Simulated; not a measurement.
# O6Tl6F2C2, PBE: a self-consistent calculation at fixed positions

Program: an electronic-structure code (development build), plane waves with its own PAW datasets. The cell is strained, with displaced atoms. It was generated, and needn't be a real material.

## Input

Lengths are in Å, energies in eV and positions fractional. Keys for the starting density, mixing and convergence are left out.

```yaml
crystal:
  lattice:
    - [3.814001, 6.397765, 0.082589]
    - [-3.661081, 6.368263, 0.101785]
    - [-0.015513, 0.087344, 6.094192]
  atoms:
    - { symbol: O, position: [0.681746, 0.505603, 0.256536] }
    - { symbol: O, position: [0.323189, 0.497482, 0.747501] }
    - { symbol: O, position: [0.817534, 0.171634, 0.253772] }
    - { symbol: O, position: [0.185383, 0.822316, 0.747897] }
    - { symbol: O, position: [0.0142, 0.301518, 0.24885] }
    - { symbol: O, position: [0.986724, 0.690123, 0.74557] }
    - { symbol: Tl, position: [0.250725, 0.906716, 0.253984] }
    - { symbol: Tl, position: [0.754325, 0.091725, 0.753047] }
    - { symbol: Tl, position: [0.846142, 0.74383, 0.253424] }
    - { symbol: Tl, position: [0.152978, 0.259722, 0.75312] }
    - { symbol: F, position: [0.489443, 0.004126, 0.000428] }
    - { symbol: F, position: [0.508935, 0.991893, 0.489347] }
    - { symbol: C, position: [0.833036, 0.327991, 0.249904] }
    - { symbol: C, position: [0.16273, 0.673675, 0.744026] }
    - { symbol: Tl, position: [0.406366, 0.343122, 0.244533] }
    - { symbol: Tl, position: [0.587824, 0.654679, 0.746166] }
kpoints:
  mp_grid: { grid: [3, 3, 3], shift: [0.5, 0.0, 0.0] }
magnetization:
  spin_polarized: false
scf:
  occupations: { method: fermi_dirac }
  lower_state_search: "off"
hamiltonian:
  pseudopotentials: { kind: paw }
  xc: pbe
basis:
  ecutwfc: 420
```

## Result

- Free energy: -74187.0882 eV per cell, -4636.6930 eV per atom (its zero depends on the PAW datasets)
- Energy extrapolated to zero smearing: -74187.0882 eV per cell
- Valence electrons: 136
- k-points at the start of the run: 14
- Spin: not polarised

Electrons near each atom are the smooth valence density's integral over a sphere (radii in Å: O 0.95, Tl 1.40, F 0.96, C 1.06). The spheres may overlap, only waves up to 11 Å⁻¹ are summed, and the values aren't ionic charges.

| Atom | Electrons |
|---|---|
| O 1 | 6.00 |
| O 2 | 5.97 |
| O 3 | 6.06 |
| O 4 | 6.11 |
| O 5 | 5.97 |
| O 6 | 5.98 |
| Tl 7 | 11.15 |
| Tl 8 | 11.13 |
| Tl 9 | 11.14 |
| Tl 10 | 11.13 |
| F 11 | 6.63 |
| F 12 | 6.63 |
| C 13 | 6.62 |
| C 14 | 6.69 |
| Tl 15 | 11.13 |
| Tl 16 | 11.14 |

Long-wave Fourier components of the smooth valence density, as its integral over the cell times exp(-iG·r), in electrons:

| h k l | d, Å | Re | Im |
|---|---|---|---|
| 1 0 0 | 6.495 | -4.68 | -0.34 |
| 0 1 0 | 6.405 | 5.20 | 0.31 |
| 1 1 0 | 6.381 | -4.64 | -0.29 |
| 0 0 1 | 6.092 | -0.73 | -0.48 |
| 1 1 1 | 4.471 | -10.7 | 1.24 |
| 1 0 1 | 4.465 | 9.54 | -0.67 |
| 0 1 1 | 4.457 | -10.4 | -2.92 |
| 1 0 -1 | 4.422 | -9.95 | -1.47 |
| 0 1 -1 | 4.372 | 10.8 | -0.64 |
| 1 1 -1 | 4.344 | 9.97 | -0.71 |
| 1 -1 0 | 3.737 | -1.67 | 0.78 |
| 2 1 0 | 3.723 | 1.47 | 0.82 |
| 1 2 0 | 3.672 | -1.87 | 0.05 |
| 2 0 0 | 3.248 | -7.55 | 0.97 |

This state isn't known to be the ground state.
